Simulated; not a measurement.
# AgNMn3, a composed functional: a self-consistent calculation at fixed positions

Program: an electronic-structure code (development build), plane waves with its own PAW datasets. The cell is strained, with displaced atoms. It was generated, and needn't be a real material.

## Input

Lengths are in Å, energies in eV and positions fractional. Keys for the starting density, mixing and convergence are left out.

```yaml
crystal:
  lattice:
    - [4.11389, -0.005613, 0.022972]
    - [-0.005613, 4.125197, -0.000314]
    - [0.022972, -0.000314, 4.215101]
  atoms:
    - { symbol: Ag, position: [0.972813, 0.002163, 0.984252], spin: 0.0 }
    - { symbol: "N", position: [0.506123, 0.522731, 0.522429], spin: 0.0 }
    - { symbol: Mn, position: [0.004562, 0.502198, 0.514385], spin: 4.5 }
    - { symbol: Mn, position: [0.502062, 0.999406, 0.49838], spin: -4.5 }
    - { symbol: Mn, position: [0.473828, 0.562199, 0.014592], spin: 4.5 }
kpoints:
  mp_grid: { grid: [3, 3, 3], shift: [0, 0, 0] }
magnetization:
  spin_polarized: true
scf:
  occupations: { method: gaussian, width: 0.0137 }
hamiltonian:
  pseudopotentials: { kind: paw }
  xc:
    exchange: pbe
    correlation: pbe
    exx: { coeff: 0.47, omega: 0.188 }
basis:
  ecutwfc: 420
```

## Result

The hybrid ran on the mesh above. Its free energy and density were then corrected to a 5×4×4 mesh, by adding the change that a PBE run showed between the two meshes.

- Free energy: -19676.2108 eV per cell, -3935.2422 eV per atom (its zero depends on the PAW datasets)
- Valence electrons: 69
- k-points at the start of the run: 14
- Spin: collinear
- Total spin moment of the cell: about 4.0 μB

Electrons near each atom are the smooth valence density's integral over a sphere (radii in Å: Ag 1.40, N 1.02, Mn 1.40). The spheres may overlap, only waves up to 11 Å⁻¹ are summed, and the values aren't ionic charges. The spin moments are the program's own, from other spheres that don't overlap.

| Atom | Electrons | Spin moment, μB |
|---|---|---|
| Ag 1 | 18.27 | 0.01 |
| N 2 | 5.04 | -0.08 |
| Mn 3 | 14.31 | 3.95 |
| Mn 4 | 14.35 | -3.81 |
| Mn 5 | 14.24 | 4.01 |

Long-wave Fourier components of the smooth valence density, as its integral over the cell times exp(-iG·r), in electrons:

| h k l | d, Å | Re | Im |
|---|---|---|---|
| 0 0 1 | 4.215 | -0.97 | 1.97 |
| 0 1 0 | 4.125 | -0.02 | 5.20 |
| 1 0 0 | 4.114 | -0.99 | 0.58 |
| 1 0 1 | 2.960 | 5.29 | 3.18 |
| 0 1 -1 | 2.948 | 6.02 | 2.45 |
| 0 1 1 | 2.948 | 6.62 | 3.66 |
| 1 0 -1 | 2.928 | 5.97 | -2.20 |
| 1 -1 0 | 2.917 | 3.86 | 8.30 |
| 1 1 0 | 2.909 | 5.12 | -0.43 |
| 1 -1 1 | 2.408 | 32.8 | 5.99 |
| 1 1 1 | 2.403 | 33.4 | -0.40 |
| 1 -1 -1 | 2.390 | 32.3 | 5.95 |
| 1 1 -1 | 2.385 | 33.9 | -0.22 |
| 0 0 2 | 2.107 | 34.6 | -1.59 |

This state isn't known to be the ground state.
